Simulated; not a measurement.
# PbMg2, r2SCAN: a self-consistent calculation at fixed positions

Program: an electronic-structure code (development build), plane waves with its own PAW datasets. The cell is strained, with displaced atoms. It was generated, and needn't be a real material.

## Input

Lengths are in Å, energies in eV and positions fractional. Keys for the starting density, mixing and convergence are left out.

```yaml
crystal:
  lattice:
    - [-0.013593, 3.53787, 3.57211]
    - [3.413845, 0.065969, 3.492549]
    - [3.41585, 3.460314, 0.063964]
  atoms:
    - { symbol: Pb, position: [0.00397, 0.98342, 0.975671] }
    - { symbol: Mg, position: [0.241565, 0.239666, 0.259432] }
    - { symbol: Mg, position: [0.72461, 0.737508, 0.770404] }
kpoints:
  mp_grid: { grid: [5, 5, 5], shift: [0.5, 0.0, 0.0] }
magnetization:
  spin_polarized: false
scf:
  occupations: { method: fermi_dirac }
  lower_state_search: "off"
hamiltonian:
  pseudopotentials: { kind: paw }
  xc: r2scan
basis:
  ecutwfc: 500
```

## Result

- Free energy: -15774.0956 eV per cell, -5258.0319 eV per atom (its zero depends on the PAW datasets)
- Energy extrapolated to zero smearing: -15774.0928 eV per cell
- Valence electrons: 34
- k-points at the start of the run: 63
- Spin: not polarised

Electrons near each atom are the smooth valence density's integral over a sphere (radii in Å: Pb 1.40, Mg 1.40). The spheres may overlap, only waves up to 11 Å⁻¹ are summed, and the values aren't ionic charges.

| Atom | Electrons |
|---|---|
| Pb 1 | 12.27 |
| Mg 2 | 8.79 |
| Mg 3 | 8.77 |

Long-wave Fourier components of the smooth valence density, as the integral over the cell of the density times exp(-iG·r), in electrons:

| h k l | d, Å | Re | Im |
|---|---|---|---|
| 1 0 0 | 4.062 | 8.98 | -0.34 |
| 1 1 1 | 4.041 | 9.94 | 2.29 |
| 0 0 1 | 3.945 | 10.0 | 1.42 |
| 0 1 0 | 3.942 | 9.44 | 0.99 |
| 1 1 0 | 3.498 | -6.00 | -1.96 |
| 1 0 1 | 3.464 | -6.33 | 0.93 |
| 0 1 1 | 3.422 | -6.57 | 2.52 |
| 2 1 1 | 2.514 | 18.6 | 3.69 |
| 1 0 -1 | 2.451 | 18.2 | 1.54 |
| 1 2 1 | 2.441 | 18.1 | 3.87 |
| 1 -1 0 | 2.438 | 18.5 | -0.29 |
| 1 1 2 | 2.430 | 18.1 | 2.00 |
| 0 1 -1 | 2.412 | 18.2 | 1.83 |
| 2 1 0 | 2.131 | 5.91 | 0.62 |

This state isn't known to be the ground state.
